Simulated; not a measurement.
# AuLu, a composed functional: a self-consistent calculation at fixed positions

Program: an electronic-structure code (development build), plane waves with its own PAW datasets. The cell is strained, with displaced atoms. It was generated, and needn't be a real material.

## Input

Lengths are in Å, energies in eV and positions fractional. Keys for the starting density, mixing and convergence are left out.

```yaml
crystal:
  lattice:
    - [3.539495, 0.019206, -0.019238]
    - [0.019206, 3.517845, -0.018553]
    - [-0.019238, -0.018553, 3.57652]
  atoms:
    - { symbol: Au, position: [0.895804, 0.095348, 0.965463] }
    - { symbol: Lu, position: [0.502518, 0.485936, 0.440975] }
kpoints:
  mp_grid: { grid: [4, 4, 3], shift: [0, 0, 0] }
magnetization:
  spin_polarized: false
scf:
  occupations: { method: fermi_dirac }
hamiltonian:
  pseudopotentials: { kind: paw }
  xc:
    exchange: pbe
    correlation: pbe
    exx: { coeff: 0.466, omega: 0.263 }
basis:
  ecutwfc: 420
```

## Result

The hybrid ran on the mesh above. Its free energy and density were then corrected to a 5×5×5 mesh, by adding the change that a PBE run showed between the two meshes.

- Free energy: -27888.1540 eV per cell, -13944.0770 eV per atom (its zero depends on the PAW datasets)
- Valence electrons: 44
- k-points at the start of the run: 26
- Spin: not polarised

Electrons near each atom are the smooth valence density's integral over a sphere (radii in Å: Au 1.40, Lu 1.40). The spheres may overlap, only waves up to 11 Å⁻¹ are summed, and the values aren't ionic charges.

| Atom | Electrons |
|---|---|
| Au 1 | 18.07 |
| Lu 2 | 22.90 |

Long-wave Fourier components of the smooth valence density, as its integral over the cell times exp(-iG·r), in electrons:

| h k l | d, Å | Re | Im |
|---|---|---|---|
| 0 0 1 | 3.576 | -4.34 | -3.92 |
| 1 0 0 | 3.539 | -8.08 | 8.52 |
| 0 1 0 | 3.518 | -7.56 | -9.23 |
| 1 0 -1 | 2.529 | 23.1 | -1.59 |
| 0 1 -1 | 2.521 | 21.4 | -11.4 |
| 1 1 0 | 2.509 | 25.0 | 1.65 |
| 1 0 1 | 2.502 | 20.5 | 12.7 |
| 0 1 1 | 2.495 | 22.6 | 3.10 |
| 1 -1 0 | 2.482 | 18.0 | 7.54 |
| 1 1 -1 | 2.068 | -5.24 | 2.66 |
| 1 1 1 | 2.039 | -4.72 | -3.60 |
| 1 -1 -1 | 2.039 | -7.88 | 12.1 |
| 1 -1 1 | 2.039 | -11.7 | 3.72 |
| 0 0 2 | 1.788 | 13.3 | 9.86 |

This state isn't known to be the ground state.
